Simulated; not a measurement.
# C2NOH7, PBE: a self-consistent calculation at fixed positions

Program: an electronic-structure code (development build), plane waves with its own PAW datasets. The system is an isolated atom, molecule or cluster in a periodic box.

## Input

Lengths are in Å, energies in eV and positions fractional. Keys for the starting density, mixing and convergence are left out.

```yaml
crystal:
  lattice:
    - [12.579362, 0.0, 0.0]
    - [0.0, 12.856765, 0.0]
    - [0.0, 0.0, 12.770259]
  atoms:
    - { symbol: C, position: [0.437371651, 0.544231145, 0.565109063] }
    - { symbol: "N", position: [0.487560622, 0.53775341, 0.458098664] }
    - { symbol: O, position: [0.560743458, 0.620461726, 0.449183089] }
    - { symbol: C, position: [0.546879257, 0.43999254, 0.454783984] }
    - { symbol: H, position: [0.387907942, 0.478659048, 0.575004467] }
    - { symbol: H, position: [0.49934476, 0.543581746, 0.617890753] }
    - { symbol: H, position: [0.397406356, 0.613540937, 0.567766458] }
    - { symbol: H, position: [0.612092058, 0.611648071, 0.504414999] }
    - { symbol: H, position: [0.604691038, 0.443837977, 0.512332848] }
    - { symbol: H, position: [0.488922777, 0.379538274, 0.46319569] }
    - { symbol: H, position: [0.582730542, 0.433989638, 0.382109247] }
kpoints:
  mp_grid: { grid: [1, 1, 1], shift: [0.0, 0.0, 0.0] }
magnetization:
  spin_polarized: false
scf:
  occupations: { method: fermi_dirac }
  lower_state_search: "off"
hamiltonian:
  pseudopotentials: { kind: paw }
  xc: pbe
basis:
  ecutwfc: 420
```

## Result

- Free energy: -1563.1516 eV per cell, -142.1047 eV per atom (its zero depends on the PAW datasets)
- Energy extrapolated to zero smearing: -1563.1516 eV per cell
- Valence electrons: 26
- k-points at the start of the run: 1
- Spin: not polarised

Electrons near each atom are the smooth valence density's integral over a sphere (radii in Å: C 1.06, N 1.02, O 0.95, H 0.66). The spheres may overlap, only waves up to 11 Å⁻¹ are summed, and the values aren't ionic charges.

| Atom | Electrons |
|---|---|
| C 1 | 4.82 |
| N 2 | 5.47 |
| O 3 | 5.95 |
| C 4 | 4.87 |
| H 5 | 0.92 |
| H 6 | 0.96 |
| H 7 | 0.97 |
| H 8 | 1.08 |
| H 9 | 0.96 |
| H 10 | 0.90 |
| H 11 | 0.95 |

Long-wave Fourier components of the smooth valence density, as its integral over the cell times exp(-iG·r), in electrons:

| h k l | d, Å | Re | Im |
|---|---|---|---|
| 0 1 0 | 12.857 | -22.2 | 4.95 |
| 0 0 1 | 12.770 | -23.6 | -2.12 |
| 1 0 0 | 12.579 | -23.5 | 1.83 |
| 0 1 1 | 9.060 | 20.3 | -3.04 |
| 0 1 -1 | 9.060 | 20.1 | -6.07 |
| 1 1 0 | 8.991 | 19.8 | -5.55 |
| 1 -1 0 | 8.991 | 20.4 | 3.32 |
| 1 0 1 | 8.962 | 23.6 | 0.33 |
| 1 0 -1 | 8.962 | 19.2 | -3.87 |
| 1 1 1 | 7.352 | -19.9 | 4.17 |
| 1 1 -1 | 7.352 | -15.9 | 6.20 |
| 1 -1 1 | 7.352 | -20.4 | -5.01 |
| 1 -1 -1 | 7.352 | -16.9 | -0.93 |
| 0 2 0 | 6.428 | 13.2 | -7.04 |

This state isn't known to be the ground state.
